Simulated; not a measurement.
# WSr2N6Co, PBE: a self-consistent calculation at fixed positions

Program: an electronic-structure code (development build), plane waves with its own PAW datasets. The cell is a known structure type with other elements put in, then strained and with its atoms displaced. It was generated, and needn't be a real material.

## Input

Lengths are in Å, energies in eV and positions fractional. Keys for the starting density, mixing and convergence are left out.

```yaml
crystal:
  lattice:
    - [-0.009193, 4.017858, 4.010578]
    - [3.926192, -0.085661, 4.087045]
    - [3.889361, 4.057495, -0.04883]
  atoms:
    - { symbol: W, position: [0.013145, 0.989366, 0.989254] }
    - { symbol: Sr, position: [0.255541, 0.243204, 0.245682] }
    - { symbol: Sr, position: [0.724998, 0.748969, 0.747789] }
    - { symbol: "N", position: [0.743369, 0.253065, 0.256319] }
    - { symbol: "N", position: [0.249436, 0.735674, 0.254906] }
    - { symbol: "N", position: [0.243289, 0.747028, 0.746914] }
    - { symbol: "N", position: [0.732341, 0.244368, 0.76715] }
    - { symbol: "N", position: [0.224062, 0.278631, 0.751242] }
    - { symbol: "N", position: [0.737042, 0.742142, 0.264522] }
    - { symbol: Co, position: [0.49689, 0.485436, 0.509892] }
kpoints:
  mp_grid: { grid: [4, 4, 4], shift: [0.0, 0.5, 0.0] }
magnetization:
  spin_polarized: false
scf:
  occupations: { method: fermi_dirac }
  lower_state_search: "off"
hamiltonian:
  pseudopotentials: { kind: paw }
  xc: pbe
basis:
  ecutwfc: 420
```

## Result

- Free energy: -24902.6757 eV per cell, -2490.2676 eV per atom (its zero depends on the PAW datasets)
- Energy extrapolated to zero smearing: -24902.5218 eV per cell
- Valence electrons: 81
- k-points at the start of the run: 32
- Spin: not polarised

Electrons near each atom are the smooth valence density's integral over a sphere (radii in Å: W 1.40, Sr 1.40, N 1.02, Co 1.39). The spheres may overlap, only waves up to 11 Å⁻¹ are summed, and the values aren't ionic charges.

| Atom | Electrons |
|---|---|
| W 1 | 12.98 |
| Sr 2 | 8.07 |
| Sr 3 | 8.08 |
| N 4 | 4.70 |
| N 5 | 4.68 |
| N 6 | 4.84 |
| N 7 | 4.70 |
| N 8 | 4.72 |
| N 9 | 4.64 |
| Co 10 | 17.47 |

Long-wave Fourier components of the smooth valence density, as its integral over the cell times exp(-iG·r), in electrons:

| h k l | d, Å | Re | Im |
|---|---|---|---|
| 0 1 0 | 4.716 | -5.44 | -0.58 |
| 0 0 1 | 4.658 | -4.55 | 1.63 |
| 1 0 0 | 4.602 | -5.84 | -1.21 |
| 1 1 1 | 4.588 | -4.00 | -0.08 |
| 1 0 1 | 4.079 | 19.2 | -0.82 |
| 1 1 0 | 4.072 | 19.1 | 1.19 |
| 0 1 1 | 3.912 | 18.8 | 0.21 |
| 0 1 -1 | 2.927 | 21.6 | 1.21 |
| 1 -1 0 | 2.840 | 20.7 | -0.65 |
| 2 1 1 | 2.838 | 20.8 | 0.96 |
| 1 2 1 | 2.830 | 20.7 | 4.54 |
| 1 0 -1 | 2.812 | 20.7 | -0.34 |
| 1 1 2 | 2.808 | 20.6 | 1.45 |
| 1 -1 1 | 2.480 | -7.04 | 0.80 |

This state isn't known to be the ground state.
